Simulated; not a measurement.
# Li3LaBi2Cu2O4H4, PBE: a self-consistent calculation at fixed positions

Program: an electronic-structure code (development build), plane waves with its own PAW datasets. The cell is a stack of two films. It was generated, and needn't be a real material.

## Input

Lengths are in Å, energies in eV and positions fractional. Keys for the starting density, mixing and convergence are left out.

```yaml
crystal:
  lattice:
    - [7.345755, 0.040752, 0.118937]
    - [0.028097, 5.13395, 0.045485]
    - [0.120558, 0.06687, 7.266113]
  atoms:
    - { symbol: Li, position: [0.842987, 0.442792, 0.285509] }
    - { symbol: Li, position: [0.550465, 0.950616, 0.078399] }
    - { symbol: Li, position: [0.692017, 0.967565, 0.440555] }
    - { symbol: La, position: [0.201654, 0.94365, 0.443091] }
    - { symbol: Bi, position: [0.461659, 0.48651, 0.277091] }
    - { symbol: Bi, position: [0.949108, 0.967073, 0.103758] }
    - { symbol: Cu, position: [0.578821, 0.523127, 0.779799] }
    - { symbol: Cu, position: [0.278567, 0.034261, 0.75814] }
    - { symbol: O, position: [0.858693, 0.550773, 0.834112] }
    - { symbol: O, position: [0.99792, 0.028365, 0.716821] }
    - { symbol: O, position: [0.272627, 0.571489, 0.748825] }
    - { symbol: O, position: [0.535758, 0.105845, 0.789878] }
    - { symbol: H, position: [0.89918, 0.363, 0.76765] }
    - { symbol: H, position: [0.925931, 0.859838, 0.766127] }
    - { symbol: H, position: [0.174748, 0.56712, 0.833507] }
    - { symbol: H, position: [0.650626, 0.077898, 0.699119] }
kpoints:
  mp_grid: { grid: [3, 4, 3], shift: [0.0, 0.0, 0.5] }
magnetization:
  spin_polarized: false
scf:
  occupations: { method: fermi_dirac, width: 0.0358 }
  lower_state_search: "off"
hamiltonian:
  pseudopotentials: { kind: paw }
  xc: pbe
basis:
  ecutwfc: 420
```

## Result

- Free energy: -47238.7637 eV per cell, -2952.4227 eV per atom (its zero depends on the PAW datasets)
- Energy extrapolated to zero smearing: -47238.7369 eV per cell
- Valence electrons: 116
- k-points at the start of the run: 19
- Spin: not polarised

Electrons near each atom are the smooth valence density's integral over a sphere (radii in Å: Li 1.40, La 1.40, Bi 1.40, Cu 1.40, O 0.95, H 0.66). The spheres may overlap, only waves up to 11 Å⁻¹ are summed, and the values aren't ionic charges.

| Atom | Electrons |
|---|---|
| Li 1 | 2.53 |
| Li 2 | 2.59 |
| Li 3 | 2.47 |
| La 4 | 8.28 |
| Bi 5 | 12.89 |
| Bi 6 | 12.84 |
| Cu 7 | 18.13 |
| Cu 8 | 18.60 |
| O 9 | 5.61 |
| O 10 | 5.72 |
| O 11 | 5.76 |
| O 12 | 5.71 |
| H 13 | 0.75 |
| H 14 | 0.83 |
| H 15 | 1.15 |
| H 16 | 0.85 |

Long-wave Fourier components of the smooth valence density, as its integral over the cell times exp(-iG·r), in electrons:

| h k l | d, Å | Re | Im |
|---|---|---|---|
| 1 0 0 | 7.343 | -14.3 | -10.3 |
| 0 0 1 | 7.262 | 7.04 | 31.9 |
| 1 0 1 | 5.250 | 12.9 | 0.67 |
| 0 1 0 | 5.133 | 8.15 | 2.95 |
| 1 0 -1 | 5.081 | -4.59 | 21.3 |
| 1 1 0 | 4.228 | 26.6 | -15.3 |
| 0 1 1 | 4.227 | 1.98 | 3.08 |
| 1 -1 0 | 4.186 | 28.5 | -23.6 |
| 0 1 -1 | 4.157 | -2.93 | -1.31 |
| 1 1 1 | 3.708 | 20.4 | -2.61 |
| 2 0 0 | 3.671 | 8.51 | 2.99 |
| 1 -1 1 | 3.633 | 26.1 | -0.74 |
| 0 0 2 | 3.631 | -50.5 | 10.3 |
| 1 -1 -1 | 3.620 | -16.3 | 1.34 |

This state isn't known to be the ground state.
